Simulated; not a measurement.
# Gd2Ir4, PBE: a self-consistent calculation at fixed positions

Program: an electronic-structure code (development build), plane waves with its own PAW datasets. The cell is strained, with displaced atoms. It was generated, and needn't be a real material.

## Input

Lengths are in Å, energies in eV and positions fractional. Keys for the starting density, mixing and convergence are left out.

```yaml
crystal:
  lattice:
    - [0.239465, 3.80665, 3.769874]
    - [3.837645, 0.184315, 3.825024]
    - [3.79931, 3.823465, 0.22265]
  atoms:
    - { symbol: Gd, position: [0.037282, 0.942694, 0.025089] }
    - { symbol: Gd, position: [0.290441, 0.241979, 0.268727] }
    - { symbol: Ir, position: [0.636907, 0.575223, 0.643078] }
    - { symbol: Ir, position: [0.125854, 0.601414, 0.681722] }
    - { symbol: Ir, position: [0.592783, 0.640759, 0.115026] }
    - { symbol: Ir, position: [0.632685, 0.129314, 0.637265] }
kpoints:
  mp_grid: { grid: [4, 4, 4], shift: [0.0, 0.5, 0.5] }
magnetization:
  spin_polarized: false
scf:
  occupations: { method: fermi_dirac }
  lower_state_search: "off"
hamiltonian:
  pseudopotentials: { kind: paw }
  xc: pbe
basis:
  ecutwfc: 420
```

## Result

- Free energy: -66394.7586 eV per cell, -11065.7931 eV per atom (its zero depends on the PAW datasets)
- Energy extrapolated to zero smearing: -66394.0329 eV per cell
- Valence electrons: 104
- k-points at the start of the run: 32
- Spin: not polarised

Electrons near each atom are the smooth valence density's integral over a sphere (radii in Å: Gd 1.40, Ir 1.40). The spheres may overlap, only waves up to 11 Å⁻¹ are summed, and the values aren't ionic charges.

| Atom | Electrons |
|---|---|
| Gd 1 | 16.15 |
| Gd 2 | 16.13 |
| Ir 3 | 16.30 |
| Ir 4 | 16.36 |
| Ir 5 | 16.39 |
| Ir 6 | 16.37 |

Long-wave Fourier components of the smooth valence density, as its integral over the cell times exp(-iG·r), in electrons:

| h k l | d, Å | Re | Im |
|---|---|---|---|
| 1 1 1 | 4.524 | -3.22 | -2.70 |
| 0 1 0 | 4.237 | -7.88 | 5.46 |
| 0 0 1 | 4.175 | -0.40 | 7.54 |
| 1 0 0 | 4.151 | -8.96 | 1.07 |
| 1 0 1 | 3.716 | -2.73 | -1.15 |
| 0 1 1 | 3.687 | 1.32 | 3.73 |
| 1 1 0 | 3.676 | 3.39 | 4.28 |
| 1 2 1 | 2.704 | 19.0 | -1.66 |
| 1 1 2 | 2.688 | 16.4 | -14.7 |
| 2 1 1 | 2.670 | 16.3 | -4.74 |
| 0 1 -1 | 2.560 | 14.9 | 14.4 |
| 1 -1 0 | 2.552 | 15.0 | -6.97 |
| 1 0 -1 | 2.513 | 18.0 | -5.27 |
| 1 2 2 | 2.314 | 18.2 | -13.2 |

This state isn't known to be the ground state.
